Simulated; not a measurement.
# Sc2Al2O2C2, r2SCAN: a self-consistent calculation at fixed positions

Program: an electronic-structure code (development build), plane waves with its own PAW datasets. The cell is disordered. It was generated, and needn't be a real material.

## Input

Lengths are in Å, energies in eV and positions fractional. Keys for the starting density, mixing and convergence are left out.

```yaml
crystal:
  lattice:
    - [4.536809, -1.274271, 0.037966]
    - [-0.001688, 4.660756, 0.240505]
    - [-0.966031, 0.44256, 4.554385]
  atoms:
    - { symbol: Sc, position: [0.070859, 0.485116, 0.774331] }
    - { symbol: Sc, position: [0.726006, 0.638652, 0.183251] }
    - { symbol: Al, position: [0.731811, 0.920031, 0.643282] }
    - { symbol: Al, position: [0.479875, 0.155311, 0.888735] }
    - { symbol: O, position: [0.330577, 0.412042, 0.43026] }
    - { symbol: O, position: [0.222443, 0.831219, 0.124861] }
    - { symbol: C, position: [0.284564, 0.941175, 0.5067] }
    - { symbol: C, position: [0.086094, 0.144385, 0.208651] }
kpoints:
  mp_grid: { grid: [4, 4, 4], shift: [0.0, 0.0, 0.0] }
magnetization:
  spin_polarized: false
scf:
  occupations: { method: fermi_dirac }
  lower_state_search: "off"
hamiltonian:
  pseudopotentials: { kind: paw }
  xc: r2scan
basis:
  ecutwfc: 500
```

## Result

- Free energy: -6993.9746 eV per cell, -874.2468 eV per atom (its zero depends on the PAW datasets)
- Energy extrapolated to zero smearing: -6993.9063 eV per cell
- Valence electrons: 48
- k-points at the start of the run: 36
- Spin: not polarised

Electrons near each atom are the smooth valence density's integral over a sphere (radii in Å: Sc 1.40, Al 1.40, O 0.95, C 1.06). The spheres may overlap, only waves up to 11 Å⁻¹ are summed, and the values aren't ionic charges.

| Atom | Electrons |
|---|---|
| Sc 1 | 9.78 |
| Sc 2 | 9.71 |
| Al 3 | 2.46 |
| Al 4 | 2.55 |
| O 5 | 5.59 |
| O 6 | 5.67 |
| C 7 | 3.66 |
| C 8 | 3.54 |

Long-wave Fourier components of the smooth valence density, as its integral over the cell times exp(-iG·r), in electrons:

| h k l | d, Å | Re | Im |
|---|---|---|---|
| 0 0 1 | 4.546 | 1.51 | -5.87 |
| 0 1 0 | 4.475 | -8.59 | 5.60 |
| 1 0 0 | 4.458 | 4.89 | -8.37 |
| 1 -1 0 | 3.639 | 1.40 | -1.93 |
| 1 0 -1 | 3.529 | 1.36 | -0.35 |
| 0 1 1 | 3.346 | 5.65 | 1.63 |
| 1 -1 -1 | 3.220 | 3.71 | 8.89 |
| 0 1 -1 | 3.052 | -4.72 | 7.95 |
| 1 0 1 | 2.922 | 5.85 | 8.63 |
| 1 1 0 | 2.828 | -5.50 | -3.00 |
| 1 -1 1 | 2.571 | -8.14 | -12.7 |
| 1 1 -1 | 2.469 | 6.63 | 0.07 |
| 1 1 1 | 2.339 | -5.49 | -8.64 |
| 0 0 2 | 2.273 | -5.06 | -3.82 |

This state isn't known to be the ground state.
